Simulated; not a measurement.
# Fe2Se8Lu4, PBE: a self-consistent calculation at fixed positions

Program: an electronic-structure code (development build), plane waves with its own PAW datasets. The cell is a known structure type with other elements put in, then strained and with its atoms displaced. It was generated, and needn't be a real material.

## Input

Lengths are in Å, energies in eV and positions fractional. Keys for the starting density, mixing and convergence are left out.

```yaml
crystal:
  lattice:
    - [0.110997, 5.595205, 5.628137]
    - [5.831022, 0.062846, 5.676287]
    - [5.924155, 5.736488, -0.030286]
  atoms:
    - { symbol: Fe, position: [0.99105, 0.015509, 0.990031] }
    - { symbol: Fe, position: [0.241934, 0.244071, 0.2513] }
    - { symbol: Se, position: [0.370062, 0.384389, 0.382087] }
    - { symbol: Se, position: [0.377514, 0.888986, 0.863718] }
    - { symbol: Se, position: [0.36645, 0.371711, 0.868432] }
    - { symbol: Se, position: [0.883526, 0.374281, 0.880767] }
    - { symbol: Se, position: [0.889173, 0.37722, 0.377579] }
    - { symbol: Se, position: [0.847016, 0.897516, 0.873733] }
    - { symbol: Se, position: [0.379604, 0.889699, 0.367778] }
    - { symbol: Se, position: [0.873864, 0.884667, 0.388192] }
    - { symbol: Lu, position: [0.617985, 0.648594, 0.609775] }
    - { symbol: Lu, position: [0.101919, 0.644391, 0.628321] }
    - { symbol: Lu, position: [0.638257, 0.610588, 0.120837] }
    - { symbol: Lu, position: [0.617993, 0.138925, 0.609166] }
kpoints:
  mp_grid: { grid: [3, 3, 3], shift: [0.5, 0.5, 0.5] }
magnetization:
  spin_polarized: false
scf:
  occupations: { method: fermi_dirac }
  lower_state_search: "off"
hamiltonian:
  pseudopotentials: { kind: paw }
  xc: pbe
basis:
  ecutwfc: 420
```

## Result

- Free energy: -111656.9059 eV per cell, -7975.4933 eV per atom (its zero depends on the PAW datasets)
- Energy extrapolated to zero smearing: -111656.5507 eV per cell
- Valence electrons: 260
- k-points at the start of the run: 14
- Spin: not polarised

Electrons near each atom are the smooth valence density's integral over a sphere (radii in Å: Fe 1.40, Se 1.40, Lu 1.40). The spheres may overlap, only waves up to 11 Å⁻¹ are summed, and the values aren't ionic charges.

| Atom | Electrons |
|---|---|
| Fe 1 | 15.30 |
| Fe 2 | 15.45 |
| Se 3 | 15.08 |
| Se 4 | 15.07 |
| Se 5 | 15.03 |
| Se 6 | 15.13 |
| Se 7 | 15.12 |
| Se 8 | 15.09 |
| Se 9 | 15.11 |
| Se 10 | 15.14 |
| Lu 11 | 22.76 |
| Lu 12 | 22.81 |
| Lu 13 | 22.76 |
| Lu 14 | 22.86 |

Long-wave Fourier components of the smooth valence density, as its integral over the cell times exp(-iG·r), in electrons:

| h k l | d, Å | Re | Im |
|---|---|---|---|
| 0 0 1 | 6.690 | -21.5 | 17.6 |
| 1 1 1 | 6.641 | -19.8 | -21.6 |
| 0 1 0 | 6.548 | -11.7 | 13.3 |
| 1 0 0 | 6.473 | -14.5 | 20.1 |
| 0 1 1 | 5.819 | -5.37 | -0.80 |
| 1 1 0 | 5.667 | -7.39 | -1.46 |
| 1 0 1 | 5.631 | 2.82 | 1.20 |
| 1 1 2 | 4.121 | 26.2 | 0.30 |
| 1 2 1 | 4.067 | 25.6 | 6.49 |
| 1 0 -1 | 4.053 | 26.2 | 0.12 |
| 0 1 -1 | 4.023 | 25.2 | -8.72 |
| 1 -1 0 | 3.977 | 25.2 | 1.11 |
| 2 1 1 | 3.967 | 25.9 | -1.46 |
| 0 1 2 | 3.526 | 40.7 | 38.6 |

This state isn't known to be the ground state.
